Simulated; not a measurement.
# ScP, B3LYP: a self-consistent calculation at fixed positions

Program: an electronic-structure code (development build), plane waves with its own PAW datasets. The cell is a known structure type with other elements put in, then strained and with its atoms displaced. It was generated, and needn't be a real material.

## Input

Lengths are in Å, energies in eV and positions fractional. Keys for the starting density, mixing and convergence are left out.

```yaml
crystal:
  lattice:
    - [0.02935, 2.746818, 2.758259]
    - [2.757475, -0.025347, 2.812956]
    - [2.696454, 2.740494, 0.035674]
  atoms:
    - { symbol: Sc, position: [0.026766, 0.937577, 0.053169] }
    - { symbol: P, position: [0.432958, 0.442392, 0.593159] }
kpoints:
  mp_grid: { grid: [4, 3, 4], shift: [0, 0, 0] }
magnetization:
  spin_polarized: false
scf:
  occupations: { method: fermi_dirac }
hamiltonian:
  pseudopotentials: { kind: paw }
  xc: b3lyp
basis:
  ecutwfc: 420
```

## Result

The hybrid ran on the mesh above. Its free energy and density were then corrected to a 6×6×6 mesh, by adding the change that a BLYP run showed between the two meshes.

- Free energy: -2904.5956 eV per cell, -1452.2978 eV per atom (its zero depends on the PAW datasets)
- Valence electrons: 16
- k-points at the start of the run: 26
- Spin: not polarised

Electrons near each atom are the smooth valence density's integral over a sphere (radii in Å: Sc 1.40, P 1.39). The spheres may overlap, only waves up to 11 Å⁻¹ are summed, and the values aren't ionic charges.

| Atom | Electrons |
|---|---|
| Sc 1 | 9.45 |
| P 2 | 4.68 |

Long-wave Fourier components of the smooth valence density, as the integral over the cell of the density times exp(-iG·r), in electrons:

| h k l | d, Å | Re | Im |
|---|---|---|---|
| 0 1 0 | 3.224 | 4.06 | 1.76 |
| 1 1 1 | 3.185 | 4.42 | -1.17 |
| 1 0 0 | 3.140 | 4.52 | -2.00 |
| 0 0 1 | 3.129 | 4.41 | -0.96 |
| 1 1 0 | 2.767 | 6.74 | 2.39 |
| 1 0 1 | 2.756 | 6.59 | -3.03 |
| 0 1 1 | 2.711 | 7.10 | 0.00 |
| 1 2 1 | 1.969 | 3.99 | 1.23 |
| 0 1 -1 | 1.959 | 3.07 | 2.80 |
| 2 1 1 | 1.946 | 3.94 | -0.93 |
| 1 -1 0 | 1.944 | 3.51 | -2.04 |
| 1 1 2 | 1.922 | 3.62 | -1.71 |
| 1 0 -1 | 1.905 | 3.81 | 0.77 |
| 1 2 0 | 1.685 | 2.55 | 1.94 |

This state isn't known to be the ground state.
